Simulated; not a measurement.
# Si2Os2Nd, PBE: a self-consistent calculation at fixed positions

Program: an electronic-structure code (development build), plane waves with its own PAW datasets. The cell is strained, with displaced atoms. It was generated, and needn't be a real material.

## Input

Lengths are in Å, energies in eV and positions fractional. Keys for the starting density, mixing and convergence are left out.

```yaml
crystal:
  lattice:
    - [0.01528, 4.085387, 0.016417]
    - [4.088197, 0.01528, 0.014541]
    - [2.034489, 2.030858, -4.807778]
  atoms:
    - { symbol: Si, position: [0.377579, 0.387106, 0.19892] }
    - { symbol: Si, position: [0.554671, 0.693989, 0.751537] }
    - { symbol: Os, position: [0.825948, 0.237083, 0.463678] }
    - { symbol: Os, position: [0.249765, 0.863317, 0.461028] }
    - { symbol: Nd, position: [0.928389, 0.982205, 0.03852] }
kpoints:
  mp_grid: { grid: [5, 5, 4], shift: [0.0, 0.0, 0.5] }
magnetization:
  spin_polarized: true
scf:
  occupations: { method: fermi_dirac }
hamiltonian:
  pseudopotentials: { kind: paw }
  xc: pbe
basis:
  ecutwfc: 420
```

## Result

- Free energy: -31370.0940 eV per cell, -6274.0188 eV per atom (its zero depends on the PAW datasets)
- Energy extrapolated to zero smearing: -31370.0020 eV per cell
- Valence electrons: 54
- k-points at the start of the run: 50
- Spin: collinear
- Total spin moment of the cell: about 3.0 μB

Electrons near each atom are the smooth valence density's integral over a sphere (radii in Å: Si 1.40, Os 1.40, Nd 1.40). The spheres may overlap, only waves up to 11 Å⁻¹ are summed, and the values aren't ionic charges. The spin moments are the program's own, from other spheres that don't overlap.

| Atom | Electrons | Spin moment, μB |
|---|---|---|
| Si 1 | 4.98 | 0.00 |
| Si 2 | 4.23 | 0.00 |
| Os 3 | 15.54 | -0.06 |
| Os 4 | 15.60 | -0.05 |
| Nd 5 | 11.80 | 2.98 |

Long-wave Fourier components of the smooth valence density, as its integral over the cell times exp(-iG·r), in electrons:

| h k l | d, Å | Re | Im |
|---|---|---|---|
| 0 0 1 | 4.823 | -14.1 | -8.32 |
| 0 1 0 | 3.774 | 14.6 | -1.22 |
| 1 0 0 | 3.773 | 9.66 | 1.77 |
| 0 1 1 | 3.754 | -3.35 | -0.10 |
| 1 0 1 | 3.751 | 0.55 | 0.90 |
| 1 1 1 | 2.901 | -8.61 | 7.74 |
| 1 -1 0 | 2.879 | -6.51 | 1.87 |
| 1 0 -1 | 2.537 | 1.36 | 4.92 |
| 0 1 -1 | 2.536 | 0.54 | 4.59 |
| 0 1 2 | 2.519 | 10.5 | -0.89 |
| 1 0 2 | 2.517 | 9.34 | 1.11 |
| 1 1 0 | 2.498 | 16.4 | -4.97 |
| 1 1 2 | 2.474 | 19.5 | -0.73 |
| 1 -1 -1 | 2.473 | 16.1 | 0.96 |

This state isn't known to be the ground state. An open f shell has many self-consistent states, and a run often ends in a higher one.
